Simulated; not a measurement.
# RbZn4P3Ca2H2I2, a composed functional: a self-consistent calculation at fixed positions

Program: an electronic-structure code (development build), plane waves with its own PAW datasets. The cell is a stack of two films. It was generated, and needn't be a real material.

## Input

Lengths are in Å, energies in eV and positions fractional. Keys for the starting density, mixing and convergence are left out.

```yaml
crystal:
  lattice:
    - [9.644277, -0.079531, -0.039733]
    - [-0.034014, 4.136372, 0.012374]
    - [-0.036851, 0.026833, 9.000027]
  atoms:
    - { symbol: Rb, position: [0.155162, 0.360724, 0.131566] }
    - { symbol: Zn, position: [0.848129, 0.391394, 0.34246] }
    - { symbol: Zn, position: [0.794879, 0.835914, 0.130863] }
    - { symbol: Zn, position: [0.519694, 0.436822, 0.381278] }
    - { symbol: Zn, position: [0.500392, 0.834923, 0.11596] }
    - { symbol: P, position: [0.935008, 0.881874, 0.333737] }
    - { symbol: P, position: [0.37957, 0.906095, 0.352047] }
    - { symbol: P, position: [0.691477, 0.379149, 0.124948] }
    - { symbol: Ca, position: [0.505801, 0.22654, 0.62295] }
    - { symbol: Ca, position: [0.16255, 0.794298, 0.836779] }
    - { symbol: H, position: [0.341935, 0.230357, 0.851822] }
    - { symbol: H, position: [0.342057, 0.700791, 0.590914] }
    - { symbol: I, position: [0.025581, 0.282156, 0.610906] }
    - { symbol: I, position: [0.703052, 0.778032, 0.864423] }
kpoints:
  mp_grid: { grid: [2, 4, 2], shift: [0.0, 0.0, 0.5] }
magnetization:
  spin_polarized: false
scf:
  occupations: { method: fermi_dirac }
  lower_state_search: "off"
hamiltonian:
  pseudopotentials: { kind: paw }
  xc: { exchange: { b88: 0.3, rpw86: 0.7 }, correlation: pbe }
basis:
  ecutwfc: 420
```

## Result

- Free energy: -37770.1142 eV per cell, -2697.8653 eV per atom (its zero depends on the PAW datasets)
- Energy extrapolated to zero smearing: -37770.0500 eV per cell
- Valence electrons: 128
- k-points at the start of the run: 8
- Spin: not polarised

Electrons near each atom are the smooth valence density's integral over a sphere (radii in Å: Rb 1.40, Zn 1.40, P 1.39, Ca 1.40, H 0.66, I 1.40). The spheres may overlap, only waves up to 11 Å⁻¹ are summed, and the values aren't ionic charges.

| Atom | Electrons |
|---|---|
| Rb 1 | 7.46 |
| Zn 2 | 11.56 |
| Zn 3 | 11.81 |
| Zn 4 | 11.33 |
| Zn 5 | 11.07 |
| P 6 | 4.69 |
| P 7 | 4.33 |
| P 8 | 4.70 |
| Ca 9 | 8.44 |
| Ca 10 | 8.33 |
| H 11 | 0.59 |
| H 12 | 0.58 |
| I 13 | 15.09 |
| I 14 | 15.14 |

Long-wave Fourier components of the smooth valence density, as its integral over the cell times exp(-iG·r), in electrons:

| h k l | d, Å | Re | Im |
|---|---|---|---|
| 1 0 0 | 9.643 | -3.56 | 21.7 |
| 0 0 1 | 9.000 | 1.33 | -12.3 |
| 1 0 -1 | 6.606 | -17.2 | 0.72 |
| 1 0 1 | 6.553 | 5.38 | 16.1 |
| 2 0 0 | 4.822 | 10.7 | -6.88 |
| 0 0 2 | 4.500 | -8.65 | -4.78 |
| 2 0 -1 | 4.264 | -52.1 | -10.7 |
| 2 0 1 | 4.236 | -9.35 | -13.8 |
| 0 1 0 | 4.136 | -5.21 | 3.81 |
| 1 0 -2 | 4.090 | 3.80 | 2.64 |
| 1 0 2 | 4.065 | -13.4 | -7.93 |
| 1 -1 0 | 3.824 | 8.62 | 10.8 |
| 1 1 0 | 3.779 | -14.4 | -13.0 |
| 0 1 1 | 3.767 | 15.5 | 42.5 |

This state isn't known to be the ground state.
